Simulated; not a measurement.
# SiFe2Mn, PBE: a self-consistent calculation at fixed positions

Program: an electronic-structure code (development build), plane waves with its own PAW datasets. The cell is a known structure type with other elements put in, at an estimated volume. It was generated, and needn't be a real material.

## Input

Lengths are in Å, energies in eV and positions fractional. Keys for the starting density, mixing and convergence are left out.

```yaml
crystal:
  lattice:
    - [0.0, 2.82540851, 2.82540851]
    - [2.82540851, 0.0, 2.82540851]
    - [2.82540851, 2.82540851, 0.0]
  atoms:
    - { symbol: Si, position: [0.5, 0.5, 0.5] }
    - { symbol: Fe, position: [0.25, 0.25, 0.25], spin: 4, spin_axis: [1.0, 0.0, 0.0] }
    - { symbol: Fe, position: [0.75, 0.75, 0.75], spin: 4, spin_axis: [1.0, 0.0, 0.0] }
    - { symbol: Mn, position: [0.0, 0.0, 0.0], spin: 4.5, spin_axis: [1.0, 0.0, 0.0] }
kpoints:
  mp_grid: { grid: [6, 6, 6], shift: [0.0, 0.0, 0.0] }
magnetization:
  noncollinear: true
  spin_orbit: false
  spin_spiral: { q: [0.5, 0.0, 0.0] }
scf:
  occupations: { method: fermi_dirac }
hamiltonian:
  pseudopotentials: { kind: paw }
  xc: pbe
basis:
  ecutwfc: 420
```

## Result

- Free energy: -13496.9914 eV per cell, -3374.2478 eV per atom (its zero depends on the PAW datasets)
- Energy extrapolated to zero smearing: -13496.9417 eV per cell
- Valence electrons: 51
- k-points at the start of the run: 32
- Spin: spinor wavefunctions

Electrons near each atom are the smooth valence density's integral over a sphere (radii in Å: Si 1.40, Fe 1.40, Mn 1.40). The spheres may overlap, only waves up to 11 Å⁻¹ are summed, and the values aren't ionic charges. The spin moments are the program's own, under a smooth weight round each atom that overlaps its neighbours', so an atom can show some of a neighbour's spin and they needn't add up to the total. Each is in the spiral's frame at its atom.

| Atom | Electrons | Spin moment (x, y, z), μB |
|---|---|---|
| Si 1 | 3.89 | 0.00, 0.00, 0.00 |
| Fe 2 | 16.22 | 0.38, -0.39, 0.00 |
| Fe 3 | 16.22 | 0.38, 0.39, 0.00 |
| Mn 4 | 14.96 | 2.42, 0.00, 0.00 |

Long-wave Fourier components of the smooth valence density, as its integral over the cell times exp(-iG·r), in electrons:

| h k l | d, Å | Re | Im |
|---|---|---|---|
| 0 0 1 | 3.263 | 9.58 | 0.00 |
| 0 1 0 | 3.263 | 9.58 | 0.00 |
| 1 0 0 | 3.263 | 9.59 | 0.00 |
| 1 1 1 | 3.263 | 9.58 | 0.00 |
| 0 1 1 | 2.825 | -11.2 | 0.00 |
| 1 0 1 | 2.825 | -11.2 | 0.00 |
| 1 1 0 | 2.825 | -11.2 | 0.00 |
| 0 1 -1 | 1.998 | 24.1 | 0.00 |
| 1 0 -1 | 1.998 | 24.2 | 0.00 |
| 1 1 2 | 1.998 | 24.1 | 0.00 |
| 1 2 1 | 1.998 | 24.1 | 0.00 |
| 1 -1 0 | 1.998 | 24.2 | 0.00 |
| 2 1 1 | 1.998 | 24.2 | 0.00 |
| 0 1 2 | 1.704 | 6.37 | 0.00 |

This state isn't known to be the ground state.
